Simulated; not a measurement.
# F6BiPt, revPBE0: a self-consistent calculation at fixed positions

Program: an electronic-structure code (development build), plane waves with its own PAW datasets. The cell is a known structure type with other elements put in, at an estimated volume. It was generated, and needn't be a real material.

## Input

Lengths are in Å, energies in eV and positions fractional. Keys for the starting density, mixing and convergence are left out.

```yaml
crystal:
  lattice:
    - [5.2224, 0.0, 0.0]
    - [-2.6112, 4.522733, 0.0]
    - [-2.6112, 1.507578, 4.97376]
  atoms:
    - { symbol: F, position: [0.248, 0.085, 0.787] }
    - { symbol: F, position: [0.915, 0.376, 0.787] }
    - { symbol: F, position: [0.624, 0.752, 0.787] }
    - { symbol: F, position: [0.752, 0.915, 0.213] }
    - { symbol: F, position: [0.085, 0.624, 0.213] }
    - { symbol: F, position: [0.376, 0.248, 0.213] }
    - { symbol: Bi, position: [0.5, 0.5, 0.5] }
    - { symbol: Pt, position: [0.0, 0.0, 0.0] }
kpoints:
  mp_grid: { grid: [3, 3, 2], shift: [0, 0, 0] }
magnetization:
  spin_polarized: false
scf:
  occupations: { method: fermi_dirac, width: 0.0326 }
hamiltonian:
  pseudopotentials: { kind: paw }
  xc: revpbe0
basis:
  ecutwfc: 420
```

## Result

The hybrid ran on the mesh above. Its free energy and density were then corrected to a 4×4×4 mesh, by adding the change that a revPBE run showed between the two meshes.

- Free energy: -29786.9246 eV per cell, -3723.3656 eV per atom (its zero depends on the PAW datasets)
- Valence electrons: 75
- k-points at the start of the run: 10
- Spin: not polarised

Electrons near each atom are the smooth valence density's integral over a sphere (radii in Å: F 0.96, Bi 1.40, Pt 1.40). The spheres may overlap, only waves up to 11 Å⁻¹ are summed, and the values aren't ionic charges.

| Atom | Electrons |
|---|---|
| F 1 | 6.79 |
| F 2 | 6.79 |
| F 3 | 6.79 |
| F 4 | 6.79 |
| F 5 | 6.79 |
| F 6 | 6.79 |
| Bi 7 | 12.56 |
| Pt 8 | 17.65 |

Long-wave Fourier components of the smooth valence density, as its integral over the cell times exp(-iG·r), in electrons:

| h k l | d, Å | Re | Im |
|---|---|---|---|
| 0 0 1 | 4.974 | 12.2 | 0.00 |
| 0 1 0 | 4.328 | 5.22 | 0.00 |
| 1 0 0 | 4.328 | 5.25 | 0.00 |
| 1 -1 -1 | 4.328 | 5.24 | 0.00 |
| 0 1 1 | 3.868 | 25.3 | 0.00 |
| 1 0 -1 | 3.868 | 25.3 | 0.00 |
| 1 -1 0 | 3.868 | 25.3 | 0.00 |
| 0 1 -1 | 2.878 | 15.9 | 0.00 |
| 1 0 1 | 2.878 | 15.9 | 0.00 |
| 1 -1 -2 | 2.878 | 16.0 | 0.00 |
| 1 1 0 | 2.611 | 1.33 | 0.00 |
| 1 -2 -1 | 2.611 | 1.32 | 0.00 |
| 2 -1 -1 | 2.611 | 1.33 | 0.00 |
| 0 1 2 | 2.491 | 1.93 | 0.00 |

This state isn't known to be the ground state.
